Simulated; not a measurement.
# O6Ge2Cu2, r2SCAN +U: a self-consistent calculation at fixed positions

Program: an electronic-structure code (development build), plane waves with its own PAW datasets. The cell is a slab in vacuum. It was generated, and needn't be a real material.

## Input

Lengths are in Å, energies in eV and positions fractional. Keys for the starting density, mixing and convergence are left out.

```yaml
crystal:
  lattice:
    - [8.940655, 0.0, 0.0]
    - [-1.04547, -5.591161, 0.0]
    - [0.0, 0.0, 18.65182756]
  atoms:
    - { symbol: O, position: [0.789576, 0.742418, 0.49344281] }
    - { symbol: O, position: [0.268828, 0.062167, 0.47015361] }
    - { symbol: O, position: [0.940637, 0.237086, 0.46309234] }
    - { symbol: O, position: [0.114864, 0.596992, 0.49714802] }
    - { symbol: O, position: [0.624094, 0.145125, 0.50602938] }
    - { symbol: O, position: [0.431695, 0.686543, 0.45571942] }
    - { symbol: Ge, position: [0.762429, 0.036592, 0.45742879] }
    - { symbol: Ge, position: [0.296426, 0.802947, 0.50677277] }
    - { symbol: Cu, position: [0.062556, 0.287909, 0.54428058], spin: 1.0 }
    - { symbol: Cu, position: [0.525821, 0.406143, 0.48003201], spin: 1.0 }
kpoints:
  mp_grid: { grid: [2, 3, 1], shift: [0.0, 0.0, 0.0] }
magnetization:
  spin_polarized: true
scf:
  occupations: { method: fermi_dirac }
hamiltonian:
  pseudopotentials: { kind: paw }
  xc: r2scan
  hubbard:
    projectors: all-electron-ortho-atomic
    sites: [{ species: Cu, l: d, u_eff: 2.54 }]
efield:
  axis: 3
  dipole_correction: true
basis:
  ecutwfc: 500
```

## Result

- Free energy: -25264.9680 eV per cell, -2526.4968 eV per atom (its zero depends on the PAW datasets)
- Energy extrapolated to zero smearing: -25264.9284 eV per cell
- Valence electrons: 102
- k-points at the start of the run: 4
- Spin: collinear
- Total spin moment of the cell: about 2.0 μB

Electrons near each atom are the smooth valence density's integral over a sphere (radii in Å: O 0.95, Ge 1.40, Cu 1.40). The spheres may overlap, only waves up to 11 Å⁻¹ are summed, and the values aren't ionic charges. The spin moments are the program's own, from other spheres that don't overlap.

| Atom | Electrons | Spin moment, μB |
|---|---|---|
| O 1 | 5.42 | 0.47 |
| O 2 | 5.61 | 0.11 |
| O 3 | 5.63 | 0.13 |
| O 4 | 5.54 | 0.18 |
| O 5 | 5.68 | 0.03 |
| O 6 | 5.64 | 0.05 |
| Ge 7 | 13.93 | -0.01 |
| Ge 8 | 14.27 | 0.00 |
| Cu 9 | 18.39 | 0.42 |
| Cu 10 | 18.23 | 0.52 |

Long-wave Fourier components of the smooth valence density, as the integral over the cell of the density times exp(-iG·r), in electrons:

| h k l | d, Å | Re | Im |
|---|---|---|---|
| 0 0 1 | 18.652 | -99.2 | -4.65 |
| 0 0 2 | 9.326 | 91.3 | 8.83 |
| 1 0 0 | 8.788 | -2.71 | -3.72 |
| 1 0 1 | 7.950 | 7.80 | 10.0 |
| 1 0 -1 | 7.950 | -1.53 | -2.55 |
| 1 0 2 | 6.396 | -13.1 | -15.7 |
| 1 0 -2 | 6.396 | 4.49 | 8.14 |
| 0 0 3 | 6.217 | -79.2 | -12.2 |
| 0 1 0 | 5.591 | -0.81 | -15.7 |
| 0 1 1 | 5.356 | 3.33 | 12.4 |
| 0 1 -1 | 5.356 | -1.35 | 17.3 |
| 1 -1 0 | 5.167 | -4.57 | 19.9 |
| 1 0 3 | 5.076 | 18.2 | 20.3 |
| 1 0 -3 | 5.076 | -5.94 | -12.6 |

This state isn't known to be the ground state.
